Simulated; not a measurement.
# Hg2Ce, a composed functional: a self-consistent calculation at fixed positions

Program: an electronic-structure code (development build), plane waves with its own PAW datasets. The cell is a known structure type with other elements put in, at an estimated volume. It was generated, and needn't be a real material.

## Input

Lengths are in Å, energies in eV and positions fractional. Keys for the starting density, mixing and convergence are left out.

```yaml
crystal:
  lattice:
    - [4.92056967, 0.0, 0.0]
    - [-2.46028483, 4.26134283, 0.0]
    - [0.0, 0.0, 3.62098406]
  atoms:
    - { symbol: Hg, position: [0.3333, 0.6667, 0.45] }
    - { symbol: Hg, position: [0.6667, 0.3333, 0.55] }
    - { symbol: Ce, position: [0.0, 0.0, 0.0] }
kpoints:
  mp_grid: { grid: [4, 4, 5], shift: [0.0, 0.0, 0.5] }
magnetization:
  spin_polarized: false
scf:
  occupations: { method: fermi_dirac, width: 0.0185 }
  lower_state_search: "off"
hamiltonian:
  pseudopotentials: { kind: paw }
  xc: { exchange: { b88: 0.54, rpw86: 0.46 }, correlation: lda }
basis:
  ecutwfc: 420
```

## Result

- Free energy: -34618.2433 eV per cell, -11539.4144 eV per atom (its zero depends on the PAW datasets)
- Energy extrapolated to zero smearing: -34618.2387 eV per cell
- Valence electrons: 52
- k-points at the start of the run: 27
- Spin: not polarised

Electrons near each atom are the smooth valence density's integral over a sphere (radii in Å: Hg 1.40, Ce 1.40). The spheres may overlap, only waves up to 11 Å⁻¹ are summed, and the values aren't ionic charges.

| Atom | Electrons |
|---|---|
| Hg 1 | 18.75 |
| Hg 2 | 18.75 |
| Ce 3 | 9.35 |

Long-wave Fourier components of the smooth valence density, as its integral over the cell times exp(-iG·r), in electrons:

| h k l | d, Å | Re | Im |
|---|---|---|---|
| 0 1 0 | 4.261 | -8.48 | 0.00 |
| 1 0 0 | 4.261 | -8.48 | 0.00 |
| 1 -1 0 | 4.261 | -8.49 | 0.00 |
| 0 0 1 | 3.621 | -21.3 | 0.00 |
| 0 1 1 | 2.759 | 21.2 | 0.00 |
| 0 1 -1 | 2.759 | 8.71 | 0.00 |
| 1 0 1 | 2.759 | 8.71 | 0.00 |
| 1 0 -1 | 2.759 | 21.2 | 0.00 |
| 1 -1 1 | 2.759 | 21.2 | 0.00 |
| 1 -1 -1 | 2.759 | 8.72 | 0.00 |
| 1 1 0 | 2.460 | 23.6 | 0.00 |
| 1 -2 0 | 2.460 | 23.6 | 0.00 |
| 2 -1 0 | 2.460 | 23.6 | 0.00 |
| 0 2 0 | 2.131 | -6.48 | 0.00 |

This state isn't known to be the ground state.
